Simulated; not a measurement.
# TlHgN3O6F, r2SCAN: a self-consistent calculation at fixed positions

Program: an electronic-structure code (development build), plane waves with its own PAW datasets. The cell is a crystal's, with a point defect. It was generated, and needn't be a real material.

## Input

Lengths are in Å, energies in eV and positions fractional. Keys for the starting density, mixing and convergence are left out.

```yaml
crystal:
  lattice:
    - [5.392891, 0.015294, -0.015958]
    - [0.015294, 5.415312, -0.01213]
    - [-0.015958, -0.01213, 5.416578]
  atoms:
    - { symbol: Tl, position: [0.994477, 0.008034, 0.992409] }
    - { symbol: Hg, position: [0.51349, 0.492729, 0.503569] }
    - { symbol: "N", position: [0.989274, 0.514621, 0.497387] }
    - { symbol: "N", position: [0.511218, 0.998862, 0.496616] }
    - { symbol: "N", position: [0.499726, 0.500904, 0.007234] }
    - { symbol: O, position: [0.008828, 0.245197, 0.49159] }
    - { symbol: O, position: [0.003275, 0.76281, 0.495471] }
    - { symbol: O, position: [0.501127, 0.98961, 0.231732] }
    - { symbol: O, position: [0.517227, 0.994863, 0.755724] }
    - { symbol: O, position: [0.233406, 0.492182, 0.98916] }
    - { symbol: O, position: [0.755307, 0.507798, 0.99487] }
    - { symbol: F, position: [0.664432, 0.742407, 0.80404] }
kpoints:
  mp_grid: { grid: [4, 4, 4], shift: [0.5, 0.0, 0.0] }
magnetization:
  spin_polarized: false
scf:
  occupations: { method: fermi_dirac }
  lower_state_search: "off"
hamiltonian:
  pseudopotentials: { kind: paw }
  xc: r2scan
total_charge: 2
basis:
  ecutwfc: 500
```

## Result

- Free energy: -30641.4150 eV per cell, -2553.4512 eV per atom (its zero depends on the PAW datasets)
- Energy extrapolated to zero smearing: -30641.2861 eV per cell
- Valence electrons: 89
- k-points at the start of the run: 32
- Spin: not polarised

Electrons near each atom are the smooth valence density's integral over a sphere (radii in Å: Tl 1.40, Hg 1.40, N 1.02, O 0.95, F 0.96). The spheres may overlap, only waves up to 11 Å⁻¹ are summed, and the values aren't ionic charges.

| Atom | Electrons |
|---|---|
| Tl 1 | 11.00 |
| Hg 2 | 18.28 |
| N 3 | 4.97 |
| N 4 | 4.93 |
| N 5 | 4.96 |
| O 6 | 5.39 |
| O 7 | 5.55 |
| O 8 | 5.42 |
| O 9 | 5.52 |
| O 10 | 5.41 |
| O 11 | 5.55 |
| F 12 | 6.74 |

Long-wave Fourier components of the smooth valence density, as its integral over the cell times exp(-iG·r), in electrons:

| h k l | d, Å | Re | Im |
|---|---|---|---|
| 0 0 1 | 5.417 | -7.89 | 6.56 |
| 0 1 0 | 5.415 | -10.5 | 5.98 |
| 1 0 0 | 5.393 | -13.2 | 8.05 |
| 0 1 -1 | 3.838 | 15.5 | 2.52 |
| 1 0 -1 | 3.833 | 14.0 | 3.33 |
| 1 1 0 | 3.832 | 4.32 | -3.70 |
| 0 1 1 | 3.821 | 4.55 | 1.39 |
| 1 -1 0 | 3.810 | 15.7 | 2.28 |
| 1 0 1 | 3.810 | 3.74 | -2.18 |
| 1 1 -1 | 3.139 | -1.71 | 2.87 |
| 1 -1 -1 | 3.118 | 6.62 | -1.50 |
| 1 1 1 | 3.118 | 2.26 | -4.56 |
| 1 -1 1 | 3.115 | 1.16 | 8.68 |
| 0 0 2 | 2.708 | 29.6 | 3.86 |

This state isn't known to be the ground state.
